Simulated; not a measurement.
# AuRh3, a composed functional: a self-consistent calculation at fixed positions

Program: an electronic-structure code (development build), plane waves with its own PAW datasets. The cell is a known structure type with other elements put in, then strained and with its atoms displaced. It was generated, and needn't be a real material.

## Input

Lengths are in Å, energies in eV and positions fractional. Keys for the starting density, mixing and convergence are left out.

```yaml
crystal:
  lattice:
    - [3.812654, -0.015865, 0.008566]
    - [-0.015865, 3.813467, -0.01891]
    - [0.008566, -0.01891, 3.817167]
  atoms:
    - { symbol: Au, position: [0.007686, 0.015195, 0.013068] }
    - { symbol: Rh, position: [0.98587, 0.532077, 0.497775] }
    - { symbol: Rh, position: [0.49334, 0.985174, 0.462407] }
    - { symbol: Rh, position: [0.545744, 0.52611, 0.005456] }
kpoints:
  mp_grid: { grid: [5, 5, 5], shift: [0.0, 0.5, 0.5] }
magnetization:
  spin_polarized: false
scf:
  occupations: { method: fermi_dirac }
  lower_state_search: "off"
hamiltonian:
  pseudopotentials: { kind: paw }
  xc: { exchange: b88, correlation: lyp }
basis:
  ecutwfc: 420
```

## Result

- Free energy: -32425.2316 eV per cell, -8106.3079 eV per atom (its zero depends on the PAW datasets)
- Energy extrapolated to zero smearing: -32425.1148 eV per cell
- Valence electrons: 70
- k-points at the start of the run: 63
- Spin: not polarised

Electrons near each atom are the smooth valence density's integral over a sphere (radii in Å: Au 1.40, Rh 1.40). The spheres may overlap, only waves up to 11 Å⁻¹ are summed, and the values aren't ionic charges.

| Atom | Electrons |
|---|---|
| Au 1 | 18.31 |
| Rh 2 | 16.55 |
| Rh 3 | 16.57 |
| Rh 4 | 16.57 |

Long-wave Fourier components of the smooth valence density, as its integral over the cell times exp(-iG·r), in electrons:

| h k l | d, Å | Re | Im |
|---|---|---|---|
| 0 0 1 | 3.817 | 1.57 | -4.71 |
| 0 1 0 | 3.813 | 1.59 | 4.44 |
| 1 0 0 | 3.812 | 1.75 | 3.50 |
| 0 1 -1 | 2.711 | 0.80 | 0.41 |
| 1 -1 0 | 2.707 | 1.18 | -3.00 |
| 1 0 1 | 2.703 | 0.93 | 3.39 |
| 1 0 -1 | 2.692 | 0.98 | 0.17 |
| 1 1 0 | 2.685 | -0.10 | -5.97 |
| 0 1 1 | 2.684 | 1.21 | -4.89 |
| 1 -1 1 | 2.219 | 30.9 | 2.24 |
| 1 1 -1 | 2.200 | 30.4 | -5.35 |
| 1 -1 -1 | 2.198 | 30.4 | 0.29 |
| 1 1 1 | 2.192 | 29.3 | -3.37 |
| 0 0 2 | 1.909 | 24.3 | 1.50 |

This state isn't known to be the ground state.
